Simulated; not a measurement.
# Cr2F6, r2SCAN +U: a self-consistent calculation at fixed positions

Program: an electronic-structure code (development build), plane waves with its own PAW datasets. The cell matches entry 2102656 of the Crystallography Open Database, at 1.018 times its volume per atom.

## Input

Lengths are in Å, energies in eV and positions fractional. Keys for the starting density, mixing and convergence are left out.

```yaml
crystal:
  lattice:
    - [2.37336611, 1.37026447, 4.43231867]
    - [-2.37336611, 1.37026447, 4.43231867]
    - [0.0, -2.74052895, 4.43231867]
  atoms:
    - { symbol: Cr, position: [0.0, 0.0, 0.0] }
    - { symbol: Cr, position: [0.5, 0.5, 0.5] }
    - { symbol: F, position: [0.9014, 0.5986, 0.25] }
    - { symbol: F, position: [0.25, 0.9014, 0.5986] }
    - { symbol: F, position: [0.5986, 0.25, 0.9014] }
    - { symbol: F, position: [0.0986, 0.4014, 0.75] }
    - { symbol: F, position: [0.75, 0.0986, 0.4014] }
    - { symbol: F, position: [0.4014, 0.75, 0.0986] }
kpoints:
  mp_grid: { grid: [5, 5, 5], shift: [0.0, 0.0, 0.0] }
magnetization:
  spin_polarized: true
scf:
  occupations: { method: gaussian, width: 0.0491 }
hamiltonian:
  pseudopotentials: { kind: paw }
  xc: r2scan
  hubbard:
    projectors: all-electron-ortho-atomic
    sites: [{ species: Cr, l: d, u_eff: 6.19 }]
basis:
  ecutwfc: 500
```

## Result

- Free energy: -11625.5124 eV per cell, -1453.1890 eV per atom (its zero depends on the PAW datasets)
- Energy extrapolated to zero smearing: -11625.5124 eV per cell
- Valence electrons: 70
- k-points at the start of the run: 63 (the crystal's symmetry wasn't imposed)
- Spin: collinear
- Total spin moment of the cell: about -6.0 μB

Electrons near each atom are the smooth valence density's integral over a sphere (radii in Å: Cr 1.40, F 0.96). The spheres may overlap, only waves up to 11 Å⁻¹ are summed, and the values aren't ionic charges. The spin moments are the program's own, from other spheres that don't overlap.

| Atom | Electrons | Spin moment, μB |
|---|---|---|
| Cr 1 | 14.18 | -2.44 |
| Cr 2 | 14.18 | -2.44 |
| F 3 | 6.82 | 0.00 |
| F 4 | 6.82 | 0.00 |
| F 5 | 6.82 | 0.00 |
| F 6 | 6.82 | 0.00 |
| F 7 | 6.82 | 0.00 |
| F 8 | 6.82 | 0.00 |

Long-wave Fourier components of the smooth valence density, as its integral over the cell times exp(-iG·r), in electrons:

| h k l | d, Å | Re | Im |
|---|---|---|---|
| 1 1 0 | 3.496 | 21.6 | 0.00 |
| 1 0 1 | 3.496 | 21.6 | 0.00 |
| 0 1 1 | 3.496 | 21.6 | 0.00 |
| 1 1 2 | 2.585 | 14.8 | 0.00 |
| 2 1 1 | 2.585 | 14.8 | 0.00 |
| 1 2 1 | 2.585 | 14.8 | 0.00 |
| 0 1 -1 | 2.373 | 1.46 | 0.00 |
| 1 0 -1 | 2.373 | 1.46 | 0.00 |
| 1 -1 0 | 2.373 | 1.46 | 0.00 |
| 2 2 2 | 2.216 | -12.1 | 0.00 |
| 0 1 2 | 2.092 | 21.7 | 0.00 |
| 1 0 2 | 2.092 | -21.7 | 0.00 |
| 2 1 0 | 2.092 | -21.7 | 0.00 |
| 1 2 0 | 2.092 | 21.7 | 0.00 |

This state isn't known to be the ground state.
